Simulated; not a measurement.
# Al4Ti2, PBE: a self-consistent calculation at fixed positions

Program: an electronic-structure code (development build), plane waves with its own PAW datasets. The cell is disordered. It was generated, and needn't be a real material.

## Input

Lengths are in Å, energies in eV and positions fractional. Keys for the starting density, mixing and convergence are left out.

```yaml
crystal:
  lattice:
    - [4.811888, -0.385823, 0.299193]
    - [-0.343018, 4.119542, -0.256732]
    - [0.391039, -0.171286, 5.118973]
  atoms:
    - { symbol: Al, position: [0.962423, 0.507078, 0.269989] }
    - { symbol: Al, position: [0.494658, 0.465853, 0.070587] }
    - { symbol: Al, position: [0.769313, 0.982283, 0.11625] }
    - { symbol: Ti, position: [0.114233, 0.739566, 0.735551] }
    - { symbol: Ti, position: [0.663032, 0.133038, 0.629616] }
    - { symbol: Al, position: [0.280704, 0.996977, 0.280595] }
kpoints:
  mp_grid: { grid: [4, 5, 4], shift: [0.0, 0.0, 0.5] }
magnetization:
  spin_polarized: false
scf:
  occupations: { method: fermi_dirac }
  lower_state_search: "off"
hamiltonian:
  pseudopotentials: { kind: paw }
  xc: pbe
basis:
  ecutwfc: 420
```

## Result

- Free energy: -7146.4688 eV per cell, -1191.0781 eV per atom (its zero depends on the PAW datasets)
- Energy extrapolated to zero smearing: -7146.3878 eV per cell
- Valence electrons: 36
- k-points at the start of the run: 40
- Spin: not polarised

Electrons near each atom are the smooth valence density's integral over a sphere (radii in Å: Al 1.40, Ti 1.40). The spheres may overlap, only waves up to 11 Å⁻¹ are summed, and the values aren't ionic charges.

| Atom | Electrons |
|---|---|
| Al 1 | 2.64 |
| Al 2 | 2.50 |
| Al 3 | 2.78 |
| Ti 4 | 10.80 |
| Ti 5 | 10.86 |
| Al 6 | 2.62 |

Long-wave Fourier components of the smooth valence density, as its integral over the cell times exp(-iG·r), in electrons:

| h k l | d, Å | Re | Im |
|---|---|---|---|
| 0 0 1 | 5.070 | -5.36 | 11.6 |
| 1 0 0 | 4.732 | 2.11 | 2.28 |
| 0 1 0 | 4.072 | 5.51 | 2.25 |
| 1 0 1 | 3.699 | 1.69 | -0.80 |
| 1 -1 0 | 3.352 | -13.4 | -4.57 |
| 0 1 -1 | 3.306 | -0.21 | 0.05 |
| 1 0 -1 | 3.261 | 1.38 | -6.02 |
| 0 1 1 | 3.058 | -6.76 | 6.00 |
| 1 -1 1 | 3.019 | 9.97 | -9.95 |
| 1 1 0 | 2.876 | 6.18 | 12.3 |
| 1 -1 -1 | 2.616 | 1.58 | 8.66 |
| 0 0 2 | 2.535 | -6.65 | -7.53 |
| 1 1 1 | 2.523 | -10.6 | 0.85 |
| 1 1 -1 | 2.480 | 7.67 | -9.26 |

This state isn't known to be the ground state.
